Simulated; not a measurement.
# Cu4O8H8, PBE: a self-consistent calculation at fixed positions

Program: an electronic-structure code (development build), plane waves with its own PAW datasets. The cell is a slab in vacuum. It was generated, and needn't be a real material.

## Input

Lengths are in Å, energies in eV and positions fractional. Keys for the starting density, mixing and convergence are left out.

```yaml
crystal:
  lattice:
    - [6.077872, 0.0, 0.0]
    - [0.624757, 5.511183, 0.0]
    - [0.0, 0.0, 19.57027988]
  atoms:
    - { symbol: Cu, position: [0.287545, 0.648934, 0.38272292] }
    - { symbol: Cu, position: [0.519127, 0.746332, 0.51111614] }
    - { symbol: Cu, position: [0.803695, 0.364195, 0.40774638] }
    - { symbol: Cu, position: [0.031632, 0.50115, 0.53022564] }
    - { symbol: O, position: [0.375013, 0.921657, 0.43585676] }
    - { symbol: O, position: [0.592394, 0.064707, 0.55971673] }
    - { symbol: O, position: [0.9695, 0.200998, 0.48825125] }
    - { symbol: O, position: [0.19068, 0.328281, 0.61727708] }
    - { symbol: O, position: [0.372899, 0.497233, 0.47252617] }
    - { symbol: O, position: [0.62316, 0.611048, 0.60210586] }
    - { symbol: O, position: [0.855225, 0.658691, 0.46046461] }
    - { symbol: O, position: [0.09055, 0.79934, 0.58332185] }
    - { symbol: H, position: [0.46739, 0.026019, 0.40952696] }
    - { symbol: H, position: [0.716179, 0.13914, 0.53762969] }
    - { symbol: H, position: [0.083336, 0.093021, 0.46864477] }
    - { symbol: H, position: [0.336327, 0.237972, 0.59939605] }
    - { symbol: H, position: [0.402094, 0.322169, 0.48914898] }
    - { symbol: H, position: [0.645443, 0.413527, 0.61197472] }
    - { symbol: H, position: [0.847057, 0.858715, 0.44918004] }
    - { symbol: H, position: [0.070542, 0.020949, 0.56751015] }
kpoints:
  mp_grid: { grid: [3, 3, 1], shift: [0.0, 0.0, 0.0] }
magnetization:
  spin_polarized: false
scf:
  occupations: { method: fermi_dirac }
hamiltonian:
  pseudopotentials: { kind: paw }
  xc: pbe
basis:
  ecutwfc: 420
```

## Result

- Free energy: -31152.4312 eV per cell, -1557.6216 eV per atom (its zero depends on the PAW datasets)
- Energy extrapolated to zero smearing: -31152.2676 eV per cell
- Valence electrons: 132
- k-points at the start of the run: 5
- Spin: not polarised

Electrons near each atom are the smooth valence density's integral over a sphere (radii in Å: Cu 1.40, O 0.95, H 0.66). The spheres may overlap, only waves up to 11 Å⁻¹ are summed, and the values aren't ionic charges.

| Atom | Electrons |
|---|---|
| Cu 1 | 18.37 |
| Cu 2 | 18.90 |
| Cu 3 | 18.32 |
| Cu 4 | 18.80 |
| O 5 | 5.80 |
| O 6 | 5.68 |
| O 7 | 5.85 |
| O 8 | 5.57 |
| O 9 | 5.78 |
| O 10 | 5.52 |
| O 11 | 5.70 |
| O 12 | 5.41 |
| H 13 | 0.99 |
| H 14 | 1.00 |
| H 15 | 1.11 |
| H 16 | 0.91 |
| H 17 | 0.92 |
| H 18 | 0.76 |
| H 19 | 0.73 |
| H 20 | 0.57 |

Long-wave Fourier components of the smooth valence density, as its integral over the cell times exp(-iG·r), in electrons:

| h k l | d, Å | Re | Im |
|---|---|---|---|
| 0 0 1 | 19.570 | -117 | -9.58 |
| 0 0 2 | 9.785 | 79.1 | 13.9 |
| 0 0 3 | 6.523 | -34.4 | -10.4 |
| 1 0 0 | 6.039 | -0.01 | -5.65 |
| 1 0 1 | 5.771 | -1.66 | 4.92 |
| 1 0 -1 | 5.771 | 1.15 | 0.74 |
| 0 1 0 | 5.511 | -39.0 | 19.5 |
| 0 1 1 | 5.305 | 36.2 | -10.5 |
| 0 1 -1 | 5.305 | 30.5 | -25.0 |
| 1 0 2 | 5.139 | 1.58 | 0.23 |
| 1 0 -2 | 5.139 | -0.09 | 6.79 |
| 0 0 4 | 4.893 | 0.10 | 0.61 |
| 0 1 2 | 4.802 | -21.7 | 2.64 |
| 0 1 -2 | 4.802 | -16.9 | 24.4 |

This state isn't known to be the ground state.
